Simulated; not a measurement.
# Si4Ni6La2, a composed functional: a self-consistent calculation at fixed positions

Program: an electronic-structure code (development build), plane waves with its own PAW datasets. The cell is a known structure type with other elements put in, at an estimated volume. It was generated, and needn't be a real material.

## Input

Lengths are in Å, energies in eV and positions fractional. Keys for the starting density, mixing and convergence are left out.

```yaml
crystal:
  lattice:
    - [2.731215, 4.730603, 0.0]
    - [-2.731215, 4.730603, 0.0]
    - [0.0, 0.0, 6.852097]
  atoms:
    - { symbol: Si, position: [0.3333, 0.3334, 0.0] }
    - { symbol: Si, position: [0.6666, 0.6667, 0.5] }
    - { symbol: Si, position: [0.6667, 0.6666, 0.0] }
    - { symbol: Si, position: [0.3334, 0.3333, 0.5] }
    - { symbol: Ni, position: [0.48, 0.51, 0.25] }
    - { symbol: Ni, position: [0.49, 0.99, 0.75] }
    - { symbol: Ni, position: [0.01, 0.48, 0.25] }
    - { symbol: Ni, position: [0.52, 0.49, 0.75] }
    - { symbol: Ni, position: [0.51, 0.01, 0.25] }
    - { symbol: Ni, position: [0.99, 0.52, 0.75] }
    - { symbol: La, position: [0.0, 0.0, 0.0] }
    - { symbol: La, position: [0.0, 0.0, 0.5] }
kpoints:
  mp_grid: { grid: [4, 4, 3], shift: [0.0, 0.0, 0.5] }
magnetization:
  spin_polarized: false
scf:
  occupations: { method: gaussian, width: 0.0202 }
  lower_state_search: "off"
hamiltonian:
  pseudopotentials: { kind: paw }
  xc: { exchange: { rpbe: 0.61, b88: 0.39 }, correlation: lda }
basis:
  ecutwfc: 420
```

## Result

- Free energy: -50535.7579 eV per cell, -4211.3132 eV per atom (its zero depends on the PAW datasets)
- Energy extrapolated to zero smearing: -50535.7554 eV per cell
- Valence electrons: 146
- k-points at the start of the run: 26
- Spin: not polarised

Electrons near each atom are the smooth valence density's integral over a sphere (radii in Å: Si 1.40, Ni 1.38, La 1.40). The spheres may overlap, only waves up to 11 Å⁻¹ are summed, and the values aren't ionic charges.

| Atom | Electrons |
|---|---|
| Si 1 | 3.80 |
| Si 2 | 3.80 |
| Si 3 | 3.80 |
| Si 4 | 3.80 |
| Ni 5 | 18.03 |
| Ni 6 | 18.03 |
| Ni 7 | 18.03 |
| Ni 8 | 18.03 |
| Ni 9 | 18.03 |
| Ni 10 | 18.03 |
| La 11 | 8.37 |
| La 12 | 8.37 |

Long-wave Fourier components of the smooth valence density, as its integral over the cell times exp(-iG·r), in electrons:

| h k l | d, Å | Re | Im |
|---|---|---|---|
| 0 1 0 | 4.731 | -22.5 | 0.00 |
| 1 0 0 | 4.731 | -22.5 | 0.00 |
| 1 1 0 | 4.731 | -22.5 | 0.00 |
| 0 1 1 | 3.893 | -3.82 | 0.00 |
| 0 1 -1 | 3.893 | 3.81 | 0.00 |
| 1 0 1 | 3.893 | -3.81 | 0.00 |
| 1 0 -1 | 3.893 | 3.82 | 0.00 |
| 1 1 1 | 3.893 | 3.81 | 0.00 |
| 1 1 -1 | 3.893 | -3.81 | 0.00 |
| 0 0 2 | 3.426 | -70.9 | 0.00 |
| 0 1 2 | 2.775 | 31.4 | 0.00 |
| 0 1 -2 | 2.775 | 31.4 | 0.00 |
| 1 0 2 | 2.775 | 31.4 | 0.00 |
| 1 0 -2 | 2.775 | 31.4 | 0.00 |

This state isn't known to be the ground state.
